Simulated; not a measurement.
# Pt3BPr, PBE: a self-consistent calculation at fixed positions

Program: an electronic-structure code (development build), plane waves with its own PAW datasets. The cell is strained, with displaced atoms. It was generated, and needn't be a real material.

## Input

Lengths are in Å, energies in eV and positions fractional. Keys for the starting density, mixing and convergence are left out.

```yaml
crystal:
  lattice:
    - [3.905485, -0.007769, -0.128126]
    - [-0.007769, 3.789718, -0.072588]
    - [-0.162314, -0.091957, 4.876086]
  atoms:
    - { symbol: Pt, position: [0.976208, 0.518499, 0.487751] }
    - { symbol: Pt, position: [0.50292, 0.039819, 0.497041] }
    - { symbol: B, position: [0.496263, 0.507761, 0.66205] }
    - { symbol: Pr, position: [0.988499, 0.989103, 0.969824] }
    - { symbol: Pt, position: [0.500043, 0.501842, 0.12153] }
kpoints:
  mp_grid: { grid: [5, 5, 4], shift: [0.0, 0.5, 0.5] }
magnetization:
  spin_polarized: false
scf:
  occupations: { method: fermi_dirac }
  lower_state_search: "off"
hamiltonian:
  pseudopotentials: { kind: paw }
  xc: pbe
basis:
  ecutwfc: 420
```

## Result

- Free energy: -44661.6903 eV per cell, -8932.3381 eV per atom (its zero depends on the PAW datasets)
- Energy extrapolated to zero smearing: -44661.5082 eV per cell
- Valence electrons: 70
- k-points at the start of the run: 50
- Spin: not polarised

Electrons near each atom are the smooth valence density's integral over a sphere (radii in Å: Pt 1.40, B 1.15, Pr 1.40). The spheres may overlap, only waves up to 11 Å⁻¹ are summed, and the values aren't ionic charges.

| Atom | Electrons |
|---|---|
| Pt 1 | 17.51 |
| Pt 2 | 17.60 |
| B 3 | 3.50 |
| Pr 4 | 10.69 |
| Pt 5 | 17.49 |

Long-wave Fourier components of the smooth valence density, as its integral over the cell times exp(-iG·r), in electrons:

| h k l | d, Å | Re | Im |
|---|---|---|---|
| 0 0 1 | 4.865 | -10.8 | -7.88 |
| 1 0 0 | 3.899 | -7.57 | 2.72 |
| 0 1 0 | 3.788 | -7.67 | -0.96 |
| 1 0 -1 | 3.146 | -1.56 | -8.45 |
| 0 1 -1 | 3.046 | -1.46 | -6.17 |
| 1 0 1 | 2.949 | -1.55 | 5.23 |
| 0 1 1 | 2.935 | -1.53 | 9.68 |
| 1 -1 0 | 2.725 | -3.27 | -4.68 |
| 1 1 0 | 2.709 | -3.57 | 2.83 |
| 1 1 -1 | 2.444 | 26.7 | 2.09 |
| 0 0 2 | 2.433 | 20.7 | -6.46 |
| 1 -1 -1 | 2.397 | 25.8 | 7.81 |
| 1 -1 1 | 2.359 | 24.8 | 0.59 |
| 1 1 1 | 2.296 | 24.0 | -4.90 |

This state isn't known to be the ground state.
